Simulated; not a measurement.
# Pb3O8V2, PBE: a self-consistent calculation at fixed positions

Program: an electronic-structure code (development build), plane waves with its own PAW datasets. The cell is strained, with displaced atoms. It was generated, and needn't be a real material.

## Input

Lengths are in Å, energies in eV and positions fractional. Keys for the starting density, mixing and convergence are left out.

```yaml
crystal:
  lattice:
    - [7.67172954, 0.01757392, -0.007206]
    - [5.33898442, 5.63603183, 0.04379547]
    - [5.32678854, 2.36123951, 5.12917346]
  atoms:
    - { symbol: Pb, position: [0.99704989, 0.99292235, 0.01580154] }
    - { symbol: O, position: [0.34365752, 0.3323263, 0.33365029] }
    - { symbol: O, position: [0.65994995, 0.67732636, 0.6681309] }
    - { symbol: O, position: [0.27483897, 0.27521559, 0.75952658] }
    - { symbol: O, position: [0.76719393, 0.26793043, 0.27811677] }
    - { symbol: O, position: [0.26864044, 0.75654682, 0.2786384] }
    - { symbol: O, position: [0.70657083, 0.73383295, 0.23027661] }
    - { symbol: O, position: [0.71341798, 0.25138954, 0.72099992] }
    - { symbol: O, position: [0.25568255, 0.70977338, 0.71729291] }
    - { symbol: Pb, position: [0.2066673, 0.21529539, 0.20867127] }
    - { symbol: Pb, position: [0.79542942, 0.78491952, 0.79758295] }
    - { symbol: V, position: [0.42430752, 0.40070338, 0.40501798] }
    - { symbol: V, position: [0.58127843, 0.5875145, 0.59274432] }
kpoints:
  mp_grid: { grid: [4, 4, 4], shift: [0.5, 0.0, 0.5] }
magnetization:
  spin_polarized: false
scf:
  occupations: { method: fermi_dirac }
  lower_state_search: "off"
hamiltonian:
  pseudopotentials: { kind: paw }
  xc: pbe
basis:
  ecutwfc: 420
```

## Result

- Free energy: -46086.3541 eV per cell, -3545.1042 eV per atom (its zero depends on the PAW datasets)
- Energy extrapolated to zero smearing: -46086.3541 eV per cell
- Valence electrons: 116
- k-points at the start of the run: 32
- Spin: not polarised

Electrons near each atom are the smooth valence density's integral over a sphere (radii in Å: Pb 1.40, O 0.95, V 1.40). The spheres may overlap, only waves up to 11 Å⁻¹ are summed, and the values aren't ionic charges.

| Atom | Electrons |
|---|---|
| Pb 1 | 11.63 |
| O 2 | 5.89 |
| O 3 | 5.68 |
| O 4 | 5.58 |
| O 5 | 5.63 |
| O 6 | 5.58 |
| O 7 | 5.56 |
| O 8 | 5.64 |
| O 9 | 5.69 |
| Pb 10 | 11.63 |
| Pb 11 | 11.65 |
| V 12 | 14.94 |
| V 13 | 14.70 |

Long-wave Fourier components of the smooth valence density, as its integral over the cell times exp(-iG·r), in electrons:

| h k l | d, Å | Re | Im |
|---|---|---|---|
| 1 1 1 | 6.888 | -4.72 | -1.02 |
| 0 0 1 | 5.114 | -9.73 | -1.23 |
| 1 0 0 | 5.102 | -12.1 | 0.35 |
| 0 1 0 | 5.094 | -10.8 | -0.05 |
| 0 1 1 | 4.755 | 5.66 | -0.76 |
| 1 1 0 | 4.673 | 7.71 | 1.15 |
| 1 0 1 | 4.649 | 8.31 | -0.67 |
| 1 1 2 | 3.705 | -7.65 | -1.34 |
| 1 2 1 | 3.702 | -5.58 | -1.43 |
| 2 1 1 | 3.657 | -5.96 | -2.45 |
| 2 2 2 | 3.444 | -19.8 | -3.85 |
| 1 2 2 | 3.293 | 30.8 | 0.32 |
| 2 2 1 | 3.236 | 30.6 | 1.01 |
| 2 1 2 | 3.225 | 29.3 | -1.37 |

This state isn't known to be the ground state.
